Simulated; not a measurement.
# S4In2Tl2, a composed functional: a self-consistent calculation at fixed positions

Program: an electronic-structure code (development build), plane waves with its own PAW datasets. The cell is a known structure type with other elements put in, at an estimated volume. It was generated, and needn't be a real material.

## Input

Lengths are in Å, energies in eV and positions fractional. Keys for the starting density, mixing and convergence are left out.

```yaml
crystal:
  lattice:
    - [-3.898728, 3.898728, 3.318294]
    - [3.898728, -3.898728, 3.318294]
    - [3.898728, 3.898728, -3.318294]
  atoms:
    - { symbol: S, position: [0.6731, 0.1731, 0.8462] }
    - { symbol: S, position: [0.1731, 0.3269, 0.5] }
    - { symbol: S, position: [0.3269, 0.8269, 0.1538] }
    - { symbol: S, position: [0.8269, 0.6731, 0.5] }
    - { symbol: In, position: [0.25, 0.25, 0.0] }
    - { symbol: In, position: [0.75, 0.75, 0.0] }
    - { symbol: Tl, position: [0.75, 0.25, 0.5] }
    - { symbol: Tl, position: [0.25, 0.75, 0.5] }
kpoints:
  mp_grid: { grid: [4, 4, 3], shift: [0.0, 0.0, 0.5] }
magnetization:
  spin_polarized: false
scf:
  occupations: { method: fermi_dirac }
  lower_state_search: "off"
hamiltonian:
  pseudopotentials: { kind: paw }
  xc: { exchange: { rpbe: 0.74, b88: 0.26 }, correlation: pbe }
basis:
  ecutwfc: 420
```

## Result

- Free energy: -37773.7781 eV per cell, -4721.7223 eV per atom (its zero depends on the PAW datasets)
- Energy extrapolated to zero smearing: -37773.7722 eV per cell
- Valence electrons: 76
- k-points at the start of the run: 17
- Spin: not polarised

Electrons near each atom are the smooth valence density's integral over a sphere (radii in Å: S 1.32, In 1.40, Tl 1.40). The spheres may overlap, only waves up to 11 Å⁻¹ are summed, and the values aren't ionic charges.

| Atom | Electrons |
|---|---|
| S 1 | 5.26 |
| S 2 | 5.26 |
| S 3 | 5.26 |
| S 4 | 5.26 |
| In 5 | 11.24 |
| In 6 | 11.24 |
| Tl 7 | 11.38 |
| Tl 8 | 11.38 |

Long-wave Fourier components of the smooth valence density, as the integral over the cell of the density times exp(-iG·r), in electrons:

| h k l | d, Å | Re | Im |
|---|---|---|---|
| 0 0 1 | 5.514 | -3.55 | 0.00 |
| 1 -1 0 | 5.514 | -3.55 | 0.00 |
| 1 -1 1 | 3.899 | 27.1 | 0.00 |
| 1 -1 -1 | 3.899 | 27.1 | 0.00 |
| 1 1 -1 | 3.318 | -18.9 | 0.00 |
| 0 1 -2 | 3.087 | -8.09 | 0.00 |
| 1 0 1 | 3.087 | -8.09 | 0.00 |
| 0 1 1 | 3.087 | 8.09 | 0.00 |
| 1 0 -2 | 3.087 | 8.09 | 0.00 |
| 1 -2 0 | 3.087 | -8.09 | 0.00 |
| 1 -2 1 | 3.087 | 8.09 | 0.00 |
| 2 -1 0 | 3.087 | 8.09 | 0.00 |
| 2 -1 -1 | 3.087 | -8.09 | 0.00 |
| 0 2 -1 | 2.843 | -3.44 | 0.00 |

This state isn't known to be the ground state.
